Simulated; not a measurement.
# Ge2Se4, a composed functional: a self-consistent calculation at fixed positions

Program: an electronic-structure code (development build), plane waves with its own PAW datasets. The cell is strained, with displaced atoms. It was generated, and needn't be a real material.

## Input

Lengths are in Å, energies in eV and positions fractional. Keys for the starting density, mixing and convergence are left out.

```yaml
crystal:
  lattice:
    - [0.082611, 5.443464, 0.032046]
    - [5.437029, 0.082611, -0.018615]
    - [2.776614, 2.734126, -4.824121]
  atoms:
    - { symbol: Ge, position: [0.503661, 0.512915, 0.983273] }
    - { symbol: Se, position: [0.40259, 0.901616, 0.730771] }
    - { symbol: Se, position: [0.125359, 0.140182, 0.257419] }
    - { symbol: Se, position: [0.860257, 0.352381, 0.754881] }
    - { symbol: Se, position: [0.644321, 0.599716, 0.277558] }
    - { symbol: Ge, position: [0.24225, 0.751325, 0.504303] }
kpoints:
  mp_grid: { grid: [4, 4, 4], shift: [0.0, 0.0, 0.0] }
magnetization:
  spin_polarized: false
scf:
  occupations: { method: methfessel_paxton, width: 0.1727 }
  lower_state_search: "off"
hamiltonian:
  pseudopotentials: { kind: paw }
  xc:
    exchange: { pbe: { weight: 1.0, kappa: 1.268, mu: 0.1204 } }
    correlation: { pbe: { weight: 1.0, beta: 0.0814 } }
basis:
  ecutwfc: 420
```

## Result

- Free energy: -30144.6348 eV per cell, -5024.1058 eV per atom (its zero depends on the PAW datasets)
- Energy extrapolated to zero smearing: -30144.6348 eV per cell
- Valence electrons: 92
- k-points at the start of the run: 36
- Spin: not polarised

Electrons near each atom are the smooth valence density's integral over a sphere (radii in Å: Ge 1.40, Se 1.40). The spheres may overlap, only waves up to 11 Å⁻¹ are summed, and the values aren't ionic charges.

| Atom | Electrons |
|---|---|
| Ge 1 | 13.42 |
| Se 2 | 15.16 |
| Se 3 | 15.17 |
| Se 4 | 15.08 |
| Se 5 | 14.98 |
| Ge 6 | 13.25 |

Long-wave Fourier components of the smooth valence density, as its integral over the cell times exp(-iG·r), in electrons:

| h k l | d, Å | Re | Im |
|---|---|---|---|
| 0 0 1 | 4.830 | -4.21 | 1.61 |
| 1 0 0 | 4.766 | -12.3 | -7.65 |
| 0 1 1 | 4.752 | -11.7 | -9.07 |
| 0 1 0 | 4.722 | -10.9 | 7.11 |
| 1 0 1 | 4.717 | -11.0 | 6.87 |
| 1 1 1 | 3.905 | -0.24 | 3.14 |
| 1 -1 0 | 3.788 | -0.44 | -1.56 |
| 1 1 0 | 3.042 | 17.6 | -43.5 |
| 1 1 2 | 3.032 | 23.9 | 43.7 |
| 1 -1 -1 | 3.000 | 20.4 | 43.6 |
| 1 -1 1 | 2.962 | 15.2 | -40.1 |
| 1 0 -1 | 2.786 | -6.34 | 12.9 |
| 0 1 2 | 2.779 | -8.45 | 7.89 |
| 0 1 -1 | 2.762 | -9.02 | -12.7 |

This state isn't known to be the ground state.
